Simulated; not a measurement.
# Cu2CaS2, a composed functional: a self-consistent calculation at fixed positions

Program: an electronic-structure code (development build), plane waves with its own PAW datasets. The cell is strained, with displaced atoms. It was generated, and needn't be a real material.

## Input

Lengths are in Å, energies in eV and positions fractional. Keys for the starting density, mixing and convergence are left out.

```yaml
crystal:
  lattice:
    - [1.986388, 3.443505, 0.035353]
    - [-1.90266, 3.395165, 0.013248]
    - [0.036596, 0.046456, 6.637095]
  atoms:
    - { symbol: Cu, position: [0.343664, 0.34615, 0.349855], spin: 1.0 }
    - { symbol: Cu, position: [0.689177, 0.670457, 0.646461], spin: 1.0 }
    - { symbol: Ca, position: [0.065933, 0.996647, 0.992041] }
    - { symbol: S, position: [0.382372, 0.296156, 0.693902] }
    - { symbol: S, position: [0.710152, 0.61485, 0.258573] }
kpoints:
  mp_grid: { grid: [3, 3, 2], shift: [0, 0, 0] }
magnetization:
  spin_polarized: true
scf:
  occupations: { method: methfessel_paxton, width: 0.0134 }
hamiltonian:
  pseudopotentials: { kind: paw }
  xc: { exchange: pbesol, correlation: pbesol, exx: { coeff: 0.203 } }
basis:
  ecutwfc: 420
```

## Result

The hybrid ran on the mesh above. Its free energy and density were then corrected to a 5×5×3 mesh, by adding the change that a PBEsol run showed between the two meshes.

- Free energy: -16776.9324 eV per cell, -3355.3865 eV per atom (its zero depends on the PAW datasets)
- Valence electrons: 60
- k-points at the start of the run: 10
- Spin: collinear, with every site's spin moment under 0.01 μB

Electrons near each atom are the smooth valence density's integral over a sphere (radii in Å: Cu 1.40, Ca 1.40, S 1.32). The spheres may overlap, only waves up to 11 Å⁻¹ are summed, and the values aren't ionic charges.

| Atom | Electrons |
|---|---|
| Cu 1 | 18.81 |
| Cu 2 | 18.83 |
| Ca 3 | 8.45 |
| S 4 | 5.60 |
| S 5 | 5.51 |

Long-wave Fourier components of the smooth valence density, as its integral over the cell times exp(-iG·r), in electrons:

| h k l | d, Å | Re | Im |
|---|---|---|---|
| 0 0 1 | 6.636 | -14.8 | -0.14 |
| 1 1 0 | 3.418 | -12.6 | 0.04 |
| 1 0 0 | 3.416 | -11.8 | -0.05 |
| 0 1 0 | 3.345 | -13.1 | 0.04 |
| 0 0 2 | 3.318 | -8.31 | -1.29 |
| 1 0 1 | 3.058 | -2.31 | -1.57 |
| 1 1 1 | 3.056 | 30.0 | -6.77 |
| 1 1 -1 | 3.022 | -1.09 | -1.36 |
| 1 0 -1 | 3.017 | 30.2 | -4.10 |
| 0 1 -1 | 2.990 | 30.8 | -2.53 |
| 0 1 1 | 2.984 | -0.91 | 2.89 |
| 1 0 2 | 2.400 | 30.3 | -3.42 |
| 1 1 2 | 2.398 | -10.8 | 1.71 |
| 1 1 -2 | 2.365 | 28.8 | -6.61 |

This state isn't known to be the ground state.
